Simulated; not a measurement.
# Ni5Y, LDA: a self-consistent calculation at fixed positions

Program: an electronic-structure code (development build), plane waves with its own PAW datasets. The cell is strained, with displaced atoms. It was generated, and needn't be a real material.

## Input

Lengths are in Å, energies in eV and positions fractional. Keys for the starting density, mixing and convergence are left out.

```yaml
crystal:
  lattice:
    - [4.929845, -0.053077, -0.026774]
    - [-2.510889, 4.155457, -0.002226]
    - [-0.021856, -0.014717, 3.990064]
  atoms:
    - { symbol: Ni, position: [0.385331, 0.758749, 0.991525] }
    - { symbol: Ni, position: [0.649356, 0.323898, 0.971748] }
    - { symbol: Ni, position: [0.514011, 0.970772, 0.472567] }
    - { symbol: Ni, position: [0.500334, 0.531425, 0.520684] }
    - { symbol: Ni, position: [0.010567, 0.520526, 0.435042] }
    - { symbol: "Y", position: [0.971232, 0.956229, 0.970647] }
kpoints:
  mp_grid: { grid: [4, 4, 5], shift: [0.0, 0.0, 0.0] }
magnetization:
  spin_polarized: false
scf:
  occupations: { method: tetrahedron }
hamiltonian:
  pseudopotentials: { kind: paw }
  xc: lda
basis:
  ecutwfc: 420
```

## Result

- Free energy: -32612.8449 eV per cell, -5435.4741 eV per atom (its zero depends on the PAW datasets)
- Valence electrons: 101
- k-points at the start of the run: 42
- Spin: not polarised

Electrons near each atom are the smooth valence density's integral over a sphere (radii in Å: Ni 1.38, Y 1.40). The spheres may overlap, only waves up to 11 Å⁻¹ are summed, and the values aren't ionic charges.

| Atom | Electrons |
|---|---|
| Ni 1 | 18.25 |
| Ni 2 | 17.90 |
| Ni 3 | 18.34 |
| Ni 4 | 18.01 |
| Ni 5 | 17.85 |
| Y 6 | 9.04 |

Long-wave Fourier components of the smooth valence density, as its integral over the cell times exp(-iG·r), in electrons:

| h k l | d, Å | Re | Im |
|---|---|---|---|
| 1 -1 0 | 4.274 | -25.9 | 2.78 |
| 1 0 0 | 4.192 | -29.1 | 3.97 |
| 0 1 0 | 4.128 | -14.4 | 11.4 |
| 0 0 1 | 3.990 | -6.99 | -1.90 |
| 1 -1 -1 | 2.925 | -0.10 | -16.7 |
| 1 0 -1 | 2.909 | 2.96 | 8.15 |
| 1 -1 1 | 2.908 | 3.15 | 0.58 |
| 0 1 -1 | 2.880 | 9.89 | -4.87 |
| 1 0 1 | 2.871 | -0.63 | -3.44 |
| 0 1 1 | 2.858 | 13.6 | -2.53 |
| 2 -1 0 | 2.464 | 15.3 | -5.23 |
| 1 -2 0 | 2.426 | 13.7 | 10.4 |
| 1 1 0 | 2.381 | 10.6 | -6.93 |
| 2 -2 0 | 2.137 | 26.9 | -2.75 |

This state isn't known to be the ground state.
